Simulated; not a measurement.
# Ge, LDA with spin-orbit coupling: a self-consistent calculation at fixed positions

Program: an electronic-structure code (development build), plane waves with its own PAW datasets. The cell is a known structure type with other elements put in, at an estimated volume. It was generated, and needn't be a real material.

## Input

Lengths are in Å, energies in eV and positions fractional. Keys for the starting density, mixing and convergence are left out.

```yaml
crystal:
  lattice:
    - [-1.653076, 1.653076, 1.653076]
    - [1.653076, -1.653076, 1.653076]
    - [1.653076, 1.653076, -1.653076]
  atoms:
    - { symbol: Ge, position: [0.0, 0.0, 0.0] }
kpoints:
  mp_grid: { grid: [8, 8, 8], shift: [0.5, 0.5, 0.5] }
magnetization:
  noncollinear: true
  spin_orbit: true
scf:
  occupations: { method: fermi_dirac, width: 0.134 }
hamiltonian:
  pseudopotentials: { kind: paw_fr }
  xc: lda
basis:
  ecutwfc: 420
```

## Result

- Free energy: -4215.4820 eV per cell, -4215.4820 eV per atom (its zero depends on the PAW datasets)
- Energy extrapolated to zero smearing: -4215.4596 eV per cell
- Valence electrons: 14
- k-points at the start of the run: 26
- Spin: spinor wavefunctions, with every site's spin moment under 0.01 μB

Electrons near each atom are the smooth valence density's integral over a sphere (radii in Å: Ge 1.40). The spheres may overlap, only waves up to 11 Å⁻¹ are summed, and the values aren't ionic charges.

| Atom | Electrons |
|---|---|
| Ge 1 | 12.68 |

Long-wave Fourier components of the smooth valence density, as its integral over the cell times exp(-iG·r), in electrons:

| h k l | d, Å | Re | Im |
|---|---|---|---|
| 0 0 1 | 2.338 | 8.20 | 0.00 |
| 0 1 0 | 2.338 | 8.20 | 0.00 |
| 0 1 -1 | 2.338 | 8.20 | 0.00 |
| 1 0 0 | 2.338 | 8.20 | 0.00 |
| 1 0 -1 | 2.338 | 8.20 | 0.00 |
| 1 -1 0 | 2.338 | 8.20 | 0.00 |
| 1 1 -1 | 1.653 | 6.17 | 0.00 |
| 1 -1 1 | 1.653 | 6.17 | 0.00 |
| 1 -1 -1 | 1.653 | 6.17 | 0.00 |
| 0 1 1 | 1.350 | 5.01 | 0.00 |
| 0 1 -2 | 1.350 | 5.01 | 0.00 |
| 0 2 -1 | 1.350 | 5.01 | 0.00 |
| 1 0 1 | 1.350 | 5.01 | 0.00 |
| 1 0 -2 | 1.350 | 5.01 | 0.00 |

This state isn't known to be the ground state.
